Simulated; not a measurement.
# Ta5S10, r2SCAN: a self-consistent calculation at fixed positions

Program: an electronic-structure code (development build), plane waves with its own PAW datasets. The cell is a slab in vacuum. It was generated, and needn't be a real material.

## Input

Lengths are in Å, energies in eV and positions fractional. Keys for the starting density, mixing and convergence are left out.

```yaml
crystal:
  lattice:
    - [3.299239, 0.0, 0.0]
    - [-0.300707, 11.744551, 0.0]
    - [0.0, 0.0, 29.58213119]
  atoms:
    - { symbol: Ta, position: [0.802206, 0.026723, 0.29798703] }
    - { symbol: Ta, position: [0.228756, 0.056593, 0.38858039] }
    - { symbol: Ta, position: [0.777299, 0.09077, 0.47854233] }
    - { symbol: Ta, position: [0.148903, 0.148646, 0.58042604] }
    - { symbol: Ta, position: [0.803663, 0.177474, 0.66997155] }
    - { symbol: S, position: [0.71959, 0.245602, 0.34605669] }
    - { symbol: S, position: [0.245313, 0.232485, 0.44098202] }
    - { symbol: S, position: [0.71571, 0.280761, 0.5305576] }
    - { symbol: S, position: [0.24277, 0.353304, 0.61523292] }
    - { symbol: S, position: [0.683976, 0.396821, 0.71266438] }
    - { symbol: S, position: [0.345328, 0.805394, 0.28733562] }
    - { symbol: S, position: [0.775734, 0.881615, 0.36731365] }
    - { symbol: S, position: [0.23916, 0.898334, 0.47403822] }
    - { symbol: S, position: [0.780049, 0.932433, 0.57139151] }
    - { symbol: S, position: [0.256107, 0.995264, 0.65639607] }
kpoints:
  mp_grid: { grid: [6, 2, 1], shift: [0.0, 0.5, 0.0] }
magnetization:
  spin_polarized: false
scf:
  occupations: { method: fermi_dirac }
  lower_state_search: "off"
hamiltonian:
  pseudopotentials: { kind: paw }
  xc: r2scan
efield:
  axis: 3
  dipole_correction: true
basis:
  ecutwfc: 500
```

## Result

- Free energy: -58774.0843 eV per cell, -3918.2723 eV per atom (its zero depends on the PAW datasets)
- Energy extrapolated to zero smearing: -58773.8434 eV per cell
- Valence electrons: 125
- k-points at the start of the run: 6
- Spin: not polarised

Electrons near each atom are the smooth valence density's integral over a sphere (radii in Å: Ta 1.40, S 1.32). The spheres may overlap, only waves up to 11 Å⁻¹ are summed, and the values aren't ionic charges.

| Atom | Electrons |
|---|---|
| Ta 1 | 10.67 |
| Ta 2 | 10.84 |
| Ta 3 | 10.84 |
| Ta 4 | 10.82 |
| Ta 5 | 10.69 |
| S 6 | 4.96 |
| S 7 | 5.30 |
| S 8 | 5.19 |
| S 9 | 5.00 |
| S 10 | 4.84 |
| S 11 | 4.89 |
| S 12 | 5.15 |
| S 13 | 5.03 |
| S 14 | 4.94 |
| S 15 | 5.09 |

Long-wave Fourier components of the smooth valence density, as its integral over the cell times exp(-iG·r), in electrons:

| h k l | d, Å | Re | Im |
|---|---|---|---|
| 0 0 1 | 29.582 | -84.4 | -4.63 |
| 0 0 2 | 14.791 | 8.15 | 0.82 |
| 0 1 0 | 11.745 | 59.7 | -43.4 |
| 0 1 1 | 10.916 | -25.9 | 14.9 |
| 0 1 -1 | 10.916 | -59.6 | 50.8 |
| 0 0 3 | 9.861 | 28.2 | 5.40 |
| 0 1 2 | 9.198 | -5.22 | 3.55 |
| 0 1 -2 | 9.198 | 23.4 | -23.3 |
| 0 1 3 | 7.552 | 10.3 | -4.91 |
| 0 1 -3 | 7.552 | 11.5 | -10.1 |
| 0 0 4 | 7.396 | -11.2 | -3.41 |
| 0 1 4 | 6.258 | 0.48 | 3.79 |
| 0 1 -4 | 6.258 | -14.6 | 14.3 |
| 0 0 5 | 5.916 | -11.8 | -4.42 |

This state isn't known to be the ground state.
